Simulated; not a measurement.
# F2O2Cl2Pb4, PBE: a self-consistent calculation at fixed positions

Program: an electronic-structure code (development build), plane waves with its own PAW datasets. The cell is strained, with displaced atoms. It was generated, and needn't be a real material.

## Input

Lengths are in Å, energies in eV and positions fractional. Keys for the starting density, mixing and convergence are left out.

```yaml
crystal:
  lattice:
    - [-5.653231, -0.005866, -0.010914]
    - [-0.00584, -5.533389, 0.138828]
    - [0.014818, 2.614689, 6.068577]
  atoms:
    - { symbol: F, position: [0.518245, 0.258628, 0.500706] }
    - { symbol: F, position: [0.493385, 0.745409, 0.490729] }
    - { symbol: O, position: [0.001663, 0.242615, 0.503505] }
    - { symbol: O, position: [0.006594, 0.749177, 0.490595] }
    - { symbol: Cl, position: [0.787379, 0.244949, 0.008462] }
    - { symbol: Cl, position: [0.215661, 0.744703, 0.004217] }
    - { symbol: Pb, position: [0.786334, 0.891366, 0.300305] }
    - { symbol: Pb, position: [0.219234, 0.3957, 0.287069] }
    - { symbol: Pb, position: [0.783542, 0.608814, 0.709525] }
    - { symbol: Pb, position: [0.212664, 0.113722, 0.710222] }
kpoints:
  mp_grid: { grid: [3, 4, 3], shift: [0.5, 0.0, 0.0] }
magnetization:
  spin_polarized: false
scf:
  occupations: { method: fermi_dirac }
  lower_state_search: "off"
hamiltonian:
  pseudopotentials: { kind: paw }
  xc: pbe
basis:
  ecutwfc: 420
```

## Result

- Free energy: -52540.4267 eV per cell, -5254.0427 eV per atom (its zero depends on the PAW datasets)
- Energy extrapolated to zero smearing: -52540.4267 eV per cell
- Valence electrons: 96
- k-points at the start of the run: 19
- Spin: not polarised

Electrons near each atom are the smooth valence density's integral over a sphere (radii in Å: F 0.96, O 0.95, Cl 1.28, Pb 1.40). The spheres may overlap, only waves up to 11 Å⁻¹ are summed, and the values aren't ionic charges.

| Atom | Electrons |
|---|---|
| F 1 | 6.70 |
| F 2 | 6.70 |
| O 3 | 5.72 |
| O 4 | 5.73 |
| Cl 5 | 6.21 |
| Cl 6 | 6.21 |
| Pb 7 | 12.03 |
| Pb 8 | 11.93 |
| Pb 9 | 11.91 |
| Pb 10 | 11.99 |

Long-wave Fourier components of the smooth valence density, as its integral over the cell times exp(-iG·r), in electrons:

| h k l | d, Å | Re | Im |
|---|---|---|---|
| 0 0 1 | 6.132 | -24.5 | -0.93 |
| 1 0 0 | 5.653 | 10.3 | 0.14 |
| 0 1 0 | 5.137 | -0.69 | -0.01 |
| 0 1 -1 | 4.948 | -1.25 | -0.69 |
| 1 0 -1 | 4.165 | 2.10 | -1.30 |
| 1 0 1 | 4.148 | 1.74 | -0.69 |
| 1 1 0 | 3.803 | -11.5 | 0.57 |
| 1 -1 0 | 3.801 | 13.5 | 0.71 |
| 1 1 -1 | 3.730 | -14.2 | 0.64 |
| 1 -1 1 | 3.717 | 11.7 | 0.85 |
| 0 1 1 | 3.368 | 0.78 | -0.29 |
| 0 1 -2 | 3.211 | 2.94 | -0.50 |
| 0 0 2 | 3.066 | 1.04 | 0.92 |
| 1 -1 -1 | 2.896 | -31.7 | -0.50 |

This state isn't known to be the ground state.
